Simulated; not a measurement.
# Mg4Pt2Si2, r2SCAN with spin-orbit coupling: a self-consistent calculation at fixed positions

Program: an electronic-structure code (development build), plane waves with its own PAW datasets. The cell matches entry 9007784 of the Crystallography Open Database, at 0.987 times its volume per atom.

## Input

Lengths are in Å, energies in eV and positions fractional. Keys for the starting density, mixing and convergence are left out.

```yaml
crystal:
  lattice:
    - [2.117904, 3.668315, 0.0]
    - [-2.117904, 3.668315, 0.0]
    - [0.0, 0.0, 8.505471]
  atoms:
    - { symbol: Mg, position: [0.33333, 0.33334, 0.5782] }
    - { symbol: Mg, position: [0.66666, 0.66667, 0.0782] }
    - { symbol: Mg, position: [0.33333, 0.33334, 0.9218] }
    - { symbol: Mg, position: [0.66667, 0.66667, 0.4218] }
    - { symbol: Pt, position: [0.33333, 0.33334, 0.25] }
    - { symbol: Pt, position: [0.66666, 0.66667, 0.75] }
    - { symbol: Si, position: [0.0, 0.0, 0.25] }
    - { symbol: Si, position: [0.0, 0.0, 0.75] }
kpoints:
  mp_grid: { grid: [5, 5, 2], shift: [0.0, 0.0, 0.5] }
magnetization:
  noncollinear: true
  spin_orbit: true
scf:
  occupations: { method: methfessel_paxton, width: 0.0215 }
hamiltonian:
  pseudopotentials: { kind: paw_fr }
  xc: r2scan
basis:
  ecutwfc: 500
```

## Result

- Free energy: -34012.0569 eV per cell, -4251.5071 eV per atom (its zero depends on the PAW datasets)
- Energy extrapolated to zero smearing: -34012.0566 eV per cell
- Valence electrons: 84
- k-points at the start of the run: 5
- Spin: spinor wavefunctions, with every site's spin moment under 0.01 μB

Electrons near each atom are the smooth valence density's integral over a sphere (radii in Å: Mg 1.40, Pt 1.40, Si 1.40). The spheres may overlap, only waves up to 11 Å⁻¹ are summed, and the values aren't ionic charges.

| Atom | Electrons |
|---|---|
| Mg 1 | 9.13 |
| Mg 2 | 9.13 |
| Mg 3 | 9.13 |
| Mg 4 | 9.13 |
| Pt 5 | 17.30 |
| Pt 6 | 17.30 |
| Si 7 | 3.57 |
| Si 8 | 3.57 |

Long-wave Fourier components of the smooth valence density, as its integral over the cell times exp(-iG·r), in electrons:

| h k l | d, Å | Re | Im |
|---|---|---|---|
| 0 0 2 | 4.253 | -14.1 | 0.00 |
| 0 1 0 | 3.668 | -24.9 | 0.00 |
| 1 1 0 | 3.668 | -24.9 | 0.00 |
| 1 0 0 | 3.668 | -24.9 | 0.00 |
| 0 1 1 | 3.368 | -8.64 | 0.00 |
| 0 1 -1 | 3.368 | 8.64 | 0.00 |
| 1 1 1 | 3.368 | 8.64 | 0.00 |
| 1 1 -1 | 3.368 | -8.64 | 0.00 |
| 1 0 1 | 3.368 | -8.64 | 0.00 |
| 1 0 -1 | 3.368 | 8.64 | 0.00 |
| 0 1 2 | 2.778 | 0.81 | 0.00 |
| 0 1 -2 | 2.778 | 0.81 | 0.00 |
| 1 1 2 | 2.778 | 0.81 | 0.00 |
| 1 1 -2 | 2.778 | 0.81 | 0.00 |

This state isn't known to be the ground state.
